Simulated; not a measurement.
# C6Sc2Al6, r2SCAN: a self-consistent calculation at fixed positions

Program: an electronic-structure code (development build), plane waves with its own PAW datasets. The cell is a known structure type with other elements put in, at an estimated volume, with no exact symmetry. It was generated, and needn't be a real material.

## Input

Lengths are in Å, energies in eV and positions fractional. Keys for the starting density, mixing and convergence are left out.

```yaml
crystal:
  lattice:
    - [3.38551027, -0.00196494, -0.0029322]
    - [-1.69445696, 2.92930626, 0.00243336]
    - [-0.01466301, 0.00558456, 16.91974736]
  atoms:
    - { symbol: C, position: [0.320534, 0.655039, 0.24974] }
    - { symbol: C, position: [0.646494, 0.342739, 0.74816] }
    - { symbol: C, position: [0.311782, 0.652089, 0.58881] }
    - { symbol: C, position: [0.653689, 0.331594, 0.08856] }
    - { symbol: C, position: [0.358926, 0.68733, 0.915152] }
    - { symbol: C, position: [0.661173, 0.365667, 0.415493] }
    - { symbol: Sc, position: [0.041959, 0.021655, 0.99665] }
    - { symbol: Sc, position: [0.989429, 0.963298, 0.495998] }
    - { symbol: Al, position: [0.372237, 0.696685, 0.130641] }
    - { symbol: Al, position: [0.65268, 0.34989, 0.632528] }
    - { symbol: Al, position: [0.297259, 0.638339, 0.375888] }
    - { symbol: Al, position: [0.654467, 0.354555, 0.876486] }
    - { symbol: Al, position: [0.329926, 0.651065, 0.753544] }
    - { symbol: Al, position: [0.667816, 0.336683, 0.247348] }
kpoints:
  mp_grid: { grid: [6, 6, 1], shift: [0.0, 0.0, 0.0] }
magnetization:
  spin_polarized: false
scf:
  occupations: { method: fermi_dirac }
  lower_state_search: "off"
hamiltonian:
  pseudopotentials: { kind: paw }
  xc: r2scan
basis:
  ecutwfc: 500
```

## Result

- Free energy: -9039.3808 eV per cell, -645.6701 eV per atom (its zero depends on the PAW datasets)
- Energy extrapolated to zero smearing: -9039.3697 eV per cell
- Valence electrons: 64
- k-points at the start of the run: 20
- Spin: not polarised

Electrons near each atom are the smooth valence density's integral over a sphere (radii in Å: C 1.06, Sc 1.40, Al 1.40). The spheres may overlap, only waves up to 11 Å⁻¹ are summed, and the values aren't ionic charges.

| Atom | Electrons |
|---|---|
| C 1 | 4.14 |
| C 2 | 4.16 |
| C 3 | 3.83 |
| C 4 | 3.86 |
| C 5 | 3.93 |
| C 6 | 3.94 |
| Sc 7 | 9.73 |
| Sc 8 | 9.74 |
| Al 9 | 2.82 |
| Al 10 | 2.82 |
| Al 11 | 2.77 |
| Al 12 | 2.78 |
| Al 13 | 2.91 |
| Al 14 | 2.89 |

Long-wave Fourier components of the smooth valence density, as its integral over the cell times exp(-iG·r), in electrons:

| h k l | d, Å | Re | Im |
|---|---|---|---|
| 0 0 1 | 16.920 | 0.09 | -0.02 |
| 0 0 2 | 8.460 | 14.3 | 0.62 |
| 0 0 3 | 5.640 | -0.05 | -0.14 |
| 0 0 4 | 4.230 | 12.7 | 2.45 |
| 0 0 5 | 3.384 | -0.01 | -0.21 |
| 1 -1 0 | 2.933 | 4.77 | -2.46 |
| 1 0 0 | 2.930 | 2.91 | -1.57 |
| 0 1 0 | 2.928 | 2.62 | 0.89 |
| 1 -1 -1 | 2.890 | -0.47 | 0.33 |
| 1 -1 1 | 2.889 | 0.20 | 0.73 |
| 1 0 -1 | 2.887 | -0.72 | -1.36 |
| 1 0 1 | 2.886 | -1.18 | -2.18 |
| 0 1 1 | 2.886 | 1.26 | -2.03 |
| 0 1 -1 | 2.885 | 0.72 | -2.29 |

This state isn't known to be the ground state.
